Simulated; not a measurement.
# PY3Br3, PBE: a self-consistent calculation at fixed positions

Program: an electronic-structure code (development build), plane waves with its own PAW datasets. The cell is a known structure type with other elements put in, then strained and with its atoms displaced. It was generated, and needn't be a real material.

## Input

Lengths are in Å, energies in eV and positions fractional. Keys for the starting density, mixing and convergence are left out.

```yaml
crystal:
  lattice:
    - [6.045195, 0.003209, 0.009953]
    - [0.003209, 6.042016, -0.021085]
    - [0.009953, -0.021085, 5.989738]
  atoms:
    - { symbol: P, position: [0.998335, 0.994764, 0.004443] }
    - { symbol: "Y", position: [0.489758, 0.027799, 0.010936] }
    - { symbol: "Y", position: [0.989322, 0.504054, 0.002893] }
    - { symbol: "Y", position: [0.999964, 0.985149, 0.504276] }
    - { symbol: Br, position: [0.017698, 0.498288, 0.485785] }
    - { symbol: Br, position: [0.497537, 0.010201, 0.491846] }
    - { symbol: Br, position: [0.48864, 0.501958, 0.997192] }
kpoints:
  mp_grid: { grid: [3, 3, 3], shift: [0.5, 0.0, 0.0] }
magnetization:
  spin_polarized: false
scf:
  occupations: { method: fermi_dirac }
  lower_state_search: "off"
hamiltonian:
  pseudopotentials: { kind: paw }
  xc: pbe
basis:
  ecutwfc: 420
```

## Result

- Free energy: -20660.4343 eV per cell, -2951.4906 eV per atom (its zero depends on the PAW datasets)
- Energy extrapolated to zero smearing: -20660.3321 eV per cell
- Valence electrons: 59
- k-points at the start of the run: 14
- Spin: not polarised

Electrons near each atom are the smooth valence density's integral over a sphere (radii in Å: P 1.39, Y 1.40, Br 1.40). The spheres may overlap, only waves up to 11 Å⁻¹ are summed, and the values aren't ionic charges.

| Atom | Electrons |
|---|---|
| P 1 | 4.39 |
| Y 2 | 8.79 |
| Y 3 | 8.77 |
| Y 4 | 8.77 |
| Br 5 | 6.13 |
| Br 6 | 6.12 |
| Br 7 | 6.12 |

Long-wave Fourier components of the smooth valence density, as its integral over the cell times exp(-iG·r), in electrons:

| h k l | d, Å | Re | Im |
|---|---|---|---|
| 1 0 0 | 6.045 | 7.18 | -1.05 |
| 0 1 0 | 6.042 | 7.03 | -0.71 |
| 0 0 1 | 5.990 | 7.20 | -1.34 |
| 1 1 0 | 4.276 | -8.34 | 2.28 |
| 1 -1 0 | 4.271 | -8.14 | -2.57 |
| 0 1 -1 | 4.269 | -8.33 | -1.11 |
| 1 0 1 | 4.262 | -8.37 | 0.52 |
| 1 0 -1 | 4.248 | -8.20 | 0.08 |
| 0 1 1 | 4.239 | -8.52 | -1.43 |
| 1 -1 1 | 3.490 | -4.87 | -0.14 |
| 1 1 -1 | 3.484 | -5.01 | -1.58 |
| 1 1 1 | 3.476 | -4.88 | 0.88 |
| 1 -1 -1 | 3.466 | -4.73 | -2.56 |
| 2 0 0 | 3.023 | 26.0 | 1.28 |

This state isn't known to be the ground state.
